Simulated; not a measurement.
# PdPtF6, PBE: a self-consistent calculation at fixed positions

Program: an electronic-structure code (development build), plane waves with its own PAW datasets. The cell matches entry 1538920 of the Crystallography Open Database, at 1.030 times its volume per atom.

## Input

Lengths are in Å, energies in eV and positions fractional. Keys for the starting density, mixing and convergence are left out.

```yaml
crystal:
  lattice:
    - [5.087559, 0.0, 0.0]
    - [-2.54378, 4.40596, 0.0]
    - [0.0, -2.937303, 4.818942]
  atoms:
    - { symbol: Pd, position: [0.0, 0.0, 0.0] }
    - { symbol: Pt, position: [0.5, 0.0, 0.5] }
    - { symbol: F, position: [0.2743, 0.1651, 0.7361] }
    - { symbol: F, position: [0.571, 0.8453, 0.7361] }
    - { symbol: F, position: [0.8908, 0.4618, 0.7361] }
    - { symbol: F, position: [0.7257, 0.8349, 0.2639] }
    - { symbol: F, position: [0.429, 0.1547, 0.2639] }
    - { symbol: F, position: [0.1092, 0.5382, 0.2639] }
kpoints:
  mp_grid: { grid: [4, 5, 4], shift: [0.5, 0.0, 0.5] }
magnetization:
  spin_polarized: false
scf:
  occupations: { method: fermi_dirac }
  lower_state_search: "off"
hamiltonian:
  pseudopotentials: { kind: paw }
  xc: pbe
basis:
  ecutwfc: 420
```

## Result

- Free energy: -24339.2403 eV per cell, -3042.4050 eV per atom (its zero depends on the PAW datasets)
- Energy extrapolated to zero smearing: -24339.1054 eV per cell
- Valence electrons: 78
- k-points at the start of the run: 40
- Spin: not polarised

Electrons near each atom are the smooth valence density's integral over a sphere (radii in Å: Pd 1.40, Pt 1.40, F 0.96). The spheres may overlap, only waves up to 11 Å⁻¹ are summed, and the values aren't ionic charges.

| Atom | Electrons |
|---|---|
| Pd 1 | 16.86 |
| Pt 2 | 17.59 |
| F 3 | 6.69 |
| F 4 | 6.69 |
| F 5 | 6.69 |
| F 6 | 6.69 |
| F 7 | 6.69 |
| F 8 | 6.69 |

Long-wave Fourier components of the smooth valence density, as its integral over the cell times exp(-iG·r), in electrons:

| h k l | d, Å | Re | Im |
|---|---|---|---|
| 0 0 1 | 4.819 | -2.77 | 0.00 |
| 1 0 0 | 4.215 | -2.78 | 0.00 |
| 1 -1 0 | 4.215 | -2.78 | 0.00 |
| 0 1 -1 | 4.215 | -2.78 | 0.00 |
| 1 0 -1 | 3.762 | 26.9 | 0.00 |
| 1 -1 1 | 3.762 | 26.9 | 0.00 |
| 0 1 0 | 3.762 | 26.9 | 0.00 |
| 1 0 1 | 2.794 | 20.2 | 0.00 |
| 0 1 -2 | 2.794 | 20.2 | 0.00 |
| 1 -1 -1 | 2.794 | 20.2 | 0.00 |
| 2 -1 0 | 2.544 | 4.75 | 0.00 |
| 1 1 -1 | 2.544 | 4.75 | 0.00 |
| 1 -2 1 | 2.544 | 4.75 | 0.00 |
| 1 0 -2 | 2.417 | 3.56 | 0.00 |

This state isn't known to be the ground state.
